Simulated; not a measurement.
# AgS2Al, a composed functional: a self-consistent calculation at fixed positions

Program: an electronic-structure code (development build), plane waves with its own PAW datasets. The cell is a crystal's, with a point defect. It was generated, and needn't be a real material.

## Input

Lengths are in Å, energies in eV and positions fractional. Keys for the starting density, mixing and convergence are left out.

```yaml
crystal:
  lattice:
    - [3.504665, 0.01293, 0.027725]
    - [-1.741135, 3.084902, 0.025192]
    - [0.054183, 0.08813, 6.921964]
  atoms:
    - { symbol: Ag, position: [0.383023, 0.668744, 0.562318] }
    - { symbol: S, position: [0.035684, 0.98142, 0.969678] }
    - { symbol: S, position: [0.287318, 0.648348, 0.188051] }
    - { symbol: Al, position: [0.700099, 0.37177, 0.818739] }
kpoints:
  mp_grid: { grid: [6, 6, 3], shift: [0.5, 0.0, 0.5] }
magnetization:
  spin_polarized: false
scf:
  occupations: { method: fermi_dirac, width: 0.0575 }
  lower_state_search: "off"
hamiltonian:
  pseudopotentials: { kind: paw }
  xc: { exchange: pbe, correlation: pbe }
basis:
  ecutwfc: 420
```

## Result

- Free energy: -9930.9924 eV per cell, -2482.7481 eV per atom (its zero depends on the PAW datasets)
- Energy extrapolated to zero smearing: -9930.9831 eV per cell
- Valence electrons: 34
- k-points at the start of the run: 54
- Spin: not polarised

Electrons near each atom are the smooth valence density's integral over a sphere (radii in Å: Ag 1.40, S 1.32, Al 1.40). The spheres may overlap, only waves up to 11 Å⁻¹ are summed, and the values aren't ionic charges.

| Atom | Electrons |
|---|---|
| Ag 1 | 18.00 |
| S 2 | 5.57 |
| S 3 | 5.20 |
| Al 4 | 2.49 |

Long-wave Fourier components of the smooth valence density, as the integral over the cell of the density times exp(-iG·r), in electrons:

| h k l | d, Å | Re | Im |
|---|---|---|---|
| 0 0 1 | 6.920 | -8.25 | 4.82 |
| 0 0 2 | 3.460 | 9.78 | -10.2 |
| 0 1 0 | 3.091 | -5.59 | 13.3 |
| 1 0 0 | 3.058 | -7.63 | -11.2 |
| 1 -1 0 | 3.039 | -2.31 | 13.1 |
| 0 1 1 | 2.849 | 4.96 | -9.61 |
| 1 0 1 | 2.824 | 11.1 | 3.66 |
| 0 1 -1 | 2.796 | 9.18 | -7.99 |
| 1 -1 1 | 2.784 | 1.52 | -10.2 |
| 1 -1 -1 | 2.782 | 6.31 | -11.6 |
| 1 0 -1 | 2.770 | 9.03 | 8.70 |
| 0 1 2 | 2.334 | 5.43 | 10.3 |
| 1 0 2 | 2.321 | -9.37 | 2.00 |
| 0 0 3 | 2.307 | -3.93 | 10.7 |

This state isn't known to be the ground state.
